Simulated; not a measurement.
# Y3Si6, a composed functional: a self-consistent calculation at fixed positions

Program: an electronic-structure code (development build), plane waves with its own PAW datasets. The cell is a slab in vacuum. It was generated, and needn't be a real material.

## Input

Lengths are in Å, energies in eV and positions fractional. Keys for the starting density, mixing and convergence are left out.

```yaml
crystal:
  lattice:
    - [3.83137, 0.0, 0.0]
    - [0.097114, -4.153316, 0.0]
    - [0.0, 0.0, 19.487972]
  atoms:
    - { symbol: "Y", position: [0.759629, 0.998235, 0.079969] }
    - { symbol: "Y", position: [0.159546, 0.994787, 0.249434] }
    - { symbol: "Y", position: [0.628828, 0.052456, 0.422447] }
    - { symbol: Si, position: [0.21479, 0.516963, 0.036838] }
    - { symbol: Si, position: [0.663064, 0.503345, 0.200383] }
    - { symbol: Si, position: [0.19325, 0.56081, 0.365688] }
    - { symbol: Si, position: [0.178045, 0.50771, 0.124274] }
    - { symbol: Si, position: [0.583316, 0.581345, 0.303854] }
    - { symbol: Si, position: [0.103081, 0.529828, 0.482694] }
kpoints:
  mp_grid: { grid: [5, 4, 1], shift: [0.0, 0.5, 0.0] }
magnetization:
  spin_polarized: false
scf:
  occupations: { method: fermi_dirac }
  lower_state_search: "off"
hamiltonian:
  pseudopotentials: { kind: paw }
  xc: { exchange: r2scan, correlation: pbesol }
basis:
  ecutwfc: 500
```

## Result

- Free energy: -15444.8194 eV per cell, -1716.0910 eV per atom (its zero depends on the PAW datasets)
- Energy extrapolated to zero smearing: -15444.7738 eV per cell
- Valence electrons: 57
- k-points at the start of the run: 10
- Spin: not polarised

Electrons near each atom are the smooth valence density's integral over a sphere (radii in Å: Y 1.40, Si 1.40). The spheres may overlap, only waves up to 11 Å⁻¹ are summed, and the values aren't ionic charges.

| Atom | Electrons |
|---|---|
| Y 1 | 8.94 |
| Y 2 | 9.04 |
| Y 3 | 8.85 |
| Si 4 | 4.04 |
| Si 5 | 3.91 |
| Si 6 | 4.03 |
| Si 7 | 4.34 |
| Si 8 | 4.29 |
| Si 9 | 3.19 |

Long-wave Fourier components of the smooth valence density, as its integral over the cell times exp(-iG·r), in electrons:

| h k l | d, Å | Re | Im |
|---|---|---|---|
| 0 0 1 | 19.488 | -0.04 | -35.2 |
| 0 0 2 | 9.744 | 1.61 | -0.94 |
| 0 0 3 | 6.496 | -0.53 | -12.4 |
| 0 0 4 | 4.872 | 1.72 | -1.40 |
| 0 1 0 | 4.153 | 8.59 | 0.70 |
| 0 1 1 | 4.062 | 0.98 | -5.13 |
| 0 1 -1 | 4.062 | -1.02 | 7.43 |
| 0 0 5 | 3.898 | -1.64 | -14.8 |
| 1 0 0 | 3.830 | 0.24 | 1.68 |
| 0 1 2 | 3.821 | 0.43 | -1.53 |
| 0 1 -2 | 3.821 | -0.97 | -1.91 |
| 1 0 1 | 3.758 | 2.91 | 0.46 |
| 1 0 -1 | 3.758 | 4.63 | 1.42 |
| 1 0 2 | 3.565 | -0.72 | 2.51 |

This state isn't known to be the ground state.
